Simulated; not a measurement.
# W2Al2B2, HSE06: a self-consistent calculation at fixed positions

Program: an electronic-structure code (development build), plane waves with its own PAW datasets. The cell is strained, with displaced atoms. It was generated, and needn't be a real material.

## Input

Lengths are in Å, energies in eV and positions fractional. Keys for the starting density, mixing and convergence are left out.

```yaml
crystal:
  lattice:
    - [3.154086, -0.01986, 0.039946]
    - [1.620173, -6.75989, 0.021988]
    - [-0.038703, 0.000899, -3.112204]
  atoms:
    - { symbol: W, position: [0.945331, 0.182026, 0.7558], spin: 1.0 }
    - { symbol: W, position: [0.070991, 0.816139, 0.255161], spin: 1.0 }
    - { symbol: Al, position: [0.296635, 0.412539, 0.24839] }
    - { symbol: Al, position: [0.690614, 0.607145, 0.744268] }
    - { symbol: B, position: [0.481783, 0.064088, 0.262203] }
    - { symbol: B, position: [0.509918, 0.9307, 0.738391] }
kpoints:
  mp_grid: { grid: [4, 2, 4], shift: [0, 0, 0] }
magnetization:
  spin_polarized: true
scf:
  occupations: { method: fermi_dirac, width: 0.0147 }
hamiltonian:
  pseudopotentials: { kind: paw }
  xc: hse06
basis:
  ecutwfc: 420
```

## Result

The hybrid ran on the mesh above. Its free energy and density were then corrected to a 6×3×6 mesh, by adding the change that a PBE run showed between the two meshes.

- Free energy: -22160.8407 eV per cell, -3693.4734 eV per atom (its zero depends on the PAW datasets)
- Valence electrons: 40
- k-points at the start of the run: 20
- Spin: collinear, with every site's spin moment under 0.01 μB

Electrons near each atom are the smooth valence density's integral over a sphere (radii in Å: W 1.40, Al 1.40, B 1.15). The spheres may overlap, only waves up to 11 Å⁻¹ are summed, and the values aren't ionic charges.

| Atom | Electrons |
|---|---|
| W 1 | 12.86 |
| W 2 | 12.97 |
| Al 3 | 2.72 |
| Al 4 | 2.88 |
| B 5 | 3.45 |
| B 6 | 3.51 |

Long-wave Fourier components of the smooth valence density, as its integral over the cell times exp(-iG·r), in electrons:

| h k l | d, Å | Re | Im |
|---|---|---|---|
| 0 1 0 | 6.750 | 11.0 | 0.37 |
| 0 2 0 | 3.375 | -8.38 | -0.15 |
| 0 0 1 | 3.111 | -0.23 | -0.01 |
| 1 1 0 | 3.079 | 7.94 | -0.63 |
| 1 0 0 | 3.062 | 10.7 | -0.84 |
| 0 1 -1 | 2.826 | -11.2 | -0.55 |
| 0 1 1 | 2.825 | 10.8 | -0.37 |
| 1 2 0 | 2.598 | -5.30 | 0.04 |
| 1 -1 0 | 2.567 | -1.20 | -0.01 |
| 0 2 -1 | 2.288 | -6.30 | -0.29 |
| 0 2 1 | 2.287 | 6.10 | -0.21 |
| 0 3 0 | 2.250 | -8.55 | -0.14 |
| 1 1 -1 | 2.216 | -6.87 | 0.09 |
| 1 0 -1 | 2.209 | 3.82 | -0.02 |

This state isn't known to be the ground state.
